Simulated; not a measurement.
# ZrSnRh, r2SCAN: a self-consistent calculation at fixed positions

Program: an electronic-structure code (development build), plane waves with its own PAW datasets. The cell is a known structure type with other elements put in, at an estimated volume. It was generated, and needn't be a real material.

## Input

Lengths are in Å, energies in eV and positions fractional. Keys for the starting density, mixing and convergence are left out.

```yaml
crystal:
  lattice:
    - [0.0, 3.184291, 3.184291]
    - [3.184291, 0.0, 3.184291]
    - [3.184291, 3.184291, 0.0]
  atoms:
    - { symbol: Zr, position: [0.0, 0.0, 0.0] }
    - { symbol: Sn, position: [0.25, 0.25, 0.25] }
    - { symbol: Rh, position: [0.5, 0.5, 0.5] }
kpoints:
  mp_grid: { grid: [5, 5, 5], shift: [0.0, 0.0, 0.0] }
magnetization:
  spin_polarized: false
scf:
  occupations: { method: fermi_dirac, width: 0.0281 }
  lower_state_search: "off"
hamiltonian:
  pseudopotentials: { kind: paw }
  xc: r2scan
basis:
  ecutwfc: 500
```

## Result

- Free energy: -16649.3847 eV per cell, -5549.7949 eV per atom (its zero depends on the PAW datasets)
- Energy extrapolated to zero smearing: -16649.3812 eV per cell
- Valence electrons: 43
- k-points at the start of the run: 10
- Spin: not polarised

Electrons near each atom are the smooth valence density's integral over a sphere (radii in Å: Zr 1.40, Sn 1.40, Rh 1.40). The spheres may overlap, only waves up to 11 Å⁻¹ are summed, and the values aren't ionic charges.

| Atom | Electrons |
|---|---|
| Zr 1 | 9.95 |
| Sn 2 | 12.71 |
| Rh 3 | 16.19 |

Long-wave Fourier components of the smooth valence density, as the integral over the cell of the density times exp(-iG·r), in electrons:

| h k l | d, Å | Re | Im |
|---|---|---|---|
| 0 1 0 | 3.677 | -5.26 | -9.52 |
| 1 0 0 | 3.677 | -5.26 | -9.52 |
| 0 0 1 | 3.677 | -5.26 | -9.52 |
| 1 1 1 | 3.677 | -5.26 | 9.52 |
| 1 1 0 | 3.184 | 8.84 | 0.00 |
| 0 1 1 | 3.184 | 8.84 | 0.00 |
| 1 0 1 | 3.184 | 8.84 | 0.00 |
| 1 -1 0 | 2.252 | 17.8 | 0.00 |
| 0 1 -1 | 2.252 | 17.8 | 0.00 |
| 1 0 -1 | 2.252 | 17.8 | 0.00 |
| 1 2 1 | 2.252 | 17.8 | 0.00 |
| 2 1 1 | 2.252 | 17.8 | 0.00 |
| 1 1 2 | 2.252 | 17.8 | 0.00 |
| 0 2 1 | 1.920 | -3.27 | 4.84 |

This state isn't known to be the ground state.
